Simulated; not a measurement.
# F12Ta2Ag, PBE: a self-consistent calculation at fixed positions

Program: an electronic-structure code (development build), plane waves with its own PAW datasets. The cell is disordered. It was generated, and needn't be a real material.

## Input

Lengths are in Å, energies in eV and positions fractional. Keys for the starting density, mixing and convergence are left out.

```yaml
crystal:
  lattice:
    - [6.207688, 0.140122, 0.298168]
    - [-0.214913, 8.222754, -0.124459]
    - [0.258596, -0.650985, 4.90385]
  atoms:
    - { symbol: F, position: [0.005903, 0.143526, 0.943446] }
    - { symbol: F, position: [0.913959, 0.238586, 0.6104] }
    - { symbol: F, position: [0.791643, 0.037406, 0.322543] }
    - { symbol: F, position: [0.609056, 0.834576, 0.36784] }
    - { symbol: F, position: [0.616113, 0.634683, 0.745681] }
    - { symbol: F, position: [0.260291, 0.144554, 0.430233] }
    - { symbol: F, position: [0.24733, 0.836277, 0.049295] }
    - { symbol: F, position: [0.580888, 0.584913, 0.33161] }
    - { symbol: F, position: [0.485592, 0.346668, 0.339571] }
    - { symbol: F, position: [0.800138, 0.272779, 0.251492] }
    - { symbol: Ta, position: [0.999451, 0.535279, 0.993672] }
    - { symbol: Ta, position: [0.533389, 0.084017, 0.861052] }
    - { symbol: F, position: [0.462362, 0.440996, 0.900769] }
    - { symbol: F, position: [0.161071, 0.383655, 0.43697] }
    - { symbol: Ag, position: [0.060128, 0.858951, 0.574592] }
kpoints:
  mp_grid: { grid: [3, 3, 4], shift: [0.0, 0.5, 0.5] }
magnetization:
  spin_polarized: false
scf:
  occupations: { method: fermi_dirac }
  lower_state_search: "off"
hamiltonian:
  pseudopotentials: { kind: paw }
  xc: pbe
basis:
  ecutwfc: 420
```

## Result

- Free energy: -37119.0471 eV per cell, -2474.6031 eV per atom (its zero depends on the PAW datasets)
- Energy extrapolated to zero smearing: -37118.6722 eV per cell
- Valence electrons: 129
- k-points at the start of the run: 18
- Spin: not polarised

Electrons near each atom are the smooth valence density's integral over a sphere (radii in Å: F 0.96, Ta 1.40, Ag 1.40). The spheres may overlap, only waves up to 11 Å⁻¹ are summed, and the values aren't ionic charges.

| Atom | Electrons |
|---|---|
| F 1 | 6.48 |
| F 2 | 6.45 |
| F 3 | 6.48 |
| F 4 | 6.45 |
| F 5 | 6.44 |
| F 6 | 6.48 |
| F 7 | 6.52 |
| F 8 | 6.40 |
| F 9 | 6.40 |
| F 10 | 6.44 |
| Ta 11 | 10.14 |
| Ta 12 | 10.08 |
| F 13 | 6.46 |
| F 14 | 6.45 |
| Ag 15 | 17.61 |

Long-wave Fourier components of the smooth valence density, as its integral over the cell times exp(-iG·r), in electrons:

| h k l | d, Å | Re | Im |
|---|---|---|---|
| 0 1 0 | 8.136 | 5.78 | -7.56 |
| 1 0 0 | 6.187 | 6.26 | 2.52 |
| 1 1 0 | 4.949 | 14.2 | -1.76 |
| 1 -1 0 | 4.901 | 7.07 | -1.95 |
| 0 0 1 | 4.876 | -12.3 | -3.88 |
| 0 1 -1 | 4.485 | -3.21 | -5.38 |
| 0 2 0 | 4.068 | -1.52 | 5.46 |
| 1 0 1 | 4.024 | -0.95 | 6.83 |
| 0 1 1 | 3.934 | -16.1 | 1.90 |
| 1 -1 1 | 3.785 | -11.5 | 0.43 |
| 1 0 -1 | 3.661 | -11.6 | -6.65 |
| 1 1 -1 | 3.495 | -3.32 | -2.89 |
| 1 1 1 | 3.452 | -2.39 | -0.46 |
| 1 2 0 | 3.415 | 8.79 | 8.56 |

This state isn't known to be the ground state.
